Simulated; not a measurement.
# Cs2F6Co, PBEsol: a self-consistent calculation at fixed positions

Program: an electronic-structure code (development build), plane waves with its own PAW datasets. The cell matches entry 1532033 of the Crystallography Open Database, at 0.999 times its volume per atom.

## Input

Lengths are in Å, energies in eV and positions fractional. Keys for the starting density, mixing and convergence are left out.

```yaml
crystal:
  lattice:
    - [0.0, 4.455356, 4.455356]
    - [4.455356, 0.0, 4.455356]
    - [4.455356, 4.455356, 0.0]
  atoms:
    - { symbol: Cs, position: [0.25, 0.25, 0.25] }
    - { symbol: Cs, position: [0.75, 0.75, 0.75] }
    - { symbol: F, position: [0.805, 0.195, 0.195] }
    - { symbol: F, position: [0.195, 0.805, 0.195] }
    - { symbol: F, position: [0.195, 0.805, 0.805] }
    - { symbol: F, position: [0.805, 0.195, 0.805] }
    - { symbol: F, position: [0.195, 0.195, 0.805] }
    - { symbol: F, position: [0.805, 0.805, 0.195] }
    - { symbol: Co, position: [0.0, 0.0, 0.0] }
kpoints:
  mp_grid: { grid: [4, 4, 4], shift: [0.0, 0.0, 0.0] }
magnetization:
  spin_polarized: false
scf:
  occupations: { method: fermi_dirac }
  lower_state_search: "off"
hamiltonian:
  pseudopotentials: { kind: paw }
  xc: pbesol
basis:
  ecutwfc: 420
```

## Result

- Free energy: -21071.2498 eV per cell, -2341.2500 eV per atom (its zero depends on the PAW datasets)
- Energy extrapolated to zero smearing: -21071.1171 eV per cell
- Valence electrons: 77
- k-points at the start of the run: 8
- Spin: not polarised

Electrons near each atom are the smooth valence density's integral over a sphere (radii in Å: Cs 1.40, F 0.96, Co 1.39). The spheres may overlap, only waves up to 11 Å⁻¹ are summed, and the values aren't ionic charges.

| Atom | Electrons |
|---|---|
| Cs 1 | 6.68 |
| Cs 2 | 6.68 |
| F 3 | 6.71 |
| F 4 | 6.71 |
| F 5 | 6.71 |
| F 6 | 6.71 |
| F 7 | 6.71 |
| F 8 | 6.71 |
| Co 9 | 19.89 |

Long-wave Fourier components of the smooth valence density, as its integral over the cell times exp(-iG·r), in electrons:

| h k l | d, Å | Re | Im |
|---|---|---|---|
| 0 0 1 | 5.145 | 28.0 | 0.00 |
| 0 1 0 | 5.145 | 28.0 | 0.00 |
| 1 0 0 | 5.145 | 28.0 | 0.00 |
| 1 1 1 | 5.145 | 28.0 | 0.00 |
| 0 1 1 | 4.455 | 19.3 | 0.00 |
| 1 0 1 | 4.455 | 19.3 | 0.00 |
| 1 1 0 | 4.455 | 19.3 | 0.00 |
| 1 2 1 | 3.150 | 13.1 | 0.00 |
| 2 1 1 | 3.150 | 13.1 | 0.00 |
| 0 1 -1 | 3.150 | 13.1 | 0.00 |
| 1 0 -1 | 3.150 | 13.1 | 0.00 |
| 1 1 2 | 3.150 | 13.1 | 0.00 |
| 1 -1 0 | 3.150 | 13.1 | 0.00 |
| 0 1 2 | 2.687 | 9.67 | 0.00 |

This state isn't known to be the ground state.
